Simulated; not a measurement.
# Bi4Cu4, PBE: a self-consistent calculation at fixed positions

Program: an electronic-structure code (development build), plane waves with its own PAW datasets. The cell is strained, with displaced atoms. It was generated, and needn't be a real material.

## Input

Lengths are in Å, energies in eV and positions fractional. Keys for the starting density, mixing and convergence are left out.

```yaml
crystal:
  lattice:
    - [5.164044, 0.029019, 0.027912]
    - [0.02366, 4.193001, 0.002673]
    - [0.042315, 0.004971, 7.907085]
  atoms:
    - { symbol: Bi, position: [0.258158, 0.496454, 0.191155] }
    - { symbol: Bi, position: [0.740231, 0.509399, 0.815106] }
    - { symbol: Cu, position: [0.255576, 0.011336, 0.415696] }
    - { symbol: Cu, position: [0.754127, 0.989564, 0.573792] }
    - { symbol: Bi, position: [0.251964, 0.998114, 0.769552] }
    - { symbol: Bi, position: [0.743426, 0.02977, 0.23442] }
    - { symbol: Cu, position: [0.006142, 0.489891, 0.507282] }
    - { symbol: Cu, position: [0.469601, 0.50084, 0.498338] }
kpoints:
  mp_grid: { grid: [4, 4, 3], shift: [0.5, 0.5, 0.0] }
magnetization:
  spin_polarized: false
scf:
  occupations: { method: fermi_dirac }
  lower_state_search: "off"
hamiltonian:
  pseudopotentials: { kind: paw }
  xc: pbe
basis:
  ecutwfc: 420
```

## Result

- Free energy: -76086.3029 eV per cell, -9510.7879 eV per atom (its zero depends on the PAW datasets)
- Energy extrapolated to zero smearing: -76086.2666 eV per cell
- Valence electrons: 136
- k-points at the start of the run: 24
- Spin: not polarised

Electrons near each atom are the smooth valence density's integral over a sphere (radii in Å: Bi 1.40, Cu 1.40). The spheres may overlap, only waves up to 11 Å⁻¹ are summed, and the values aren't ionic charges.

| Atom | Electrons |
|---|---|
| Bi 1 | 12.89 |
| Bi 2 | 12.81 |
| Cu 3 | 18.73 |
| Cu 4 | 18.66 |
| Bi 5 | 12.77 |
| Bi 6 | 12.79 |
| Cu 7 | 18.67 |
| Cu 8 | 18.70 |

Long-wave Fourier components of the smooth valence density, as the integral over the cell of the density times exp(-iG·r), in electrons:

| h k l | d, Å | Re | Im |
|---|---|---|---|
| 0 0 1 | 7.907 | -55.2 | -0.65 |
| 1 0 0 | 5.164 | -1.80 | -3.94 |
| 1 0 1 | 4.345 | -15.0 | 5.02 |
| 1 0 -1 | 4.302 | 13.6 | 1.75 |
| 0 1 0 | 4.193 | -0.25 | -2.48 |
| 0 0 2 | 3.953 | 15.9 | 1.08 |
| 0 1 1 | 3.706 | -4.92 | -0.23 |
| 0 1 -1 | 3.702 | 2.26 | 2.13 |
| 1 1 0 | 3.273 | -0.96 | 2.42 |
| 1 -1 0 | 3.237 | 1.23 | 4.26 |
| 1 0 2 | 3.155 | 18.1 | -3.87 |
| 1 0 -2 | 3.123 | -15.6 | 1.10 |
| 1 1 1 | 3.032 | 18.9 | -5.01 |
| 1 1 -1 | 3.016 | -14.2 | -1.72 |

This state isn't known to be the ground state.
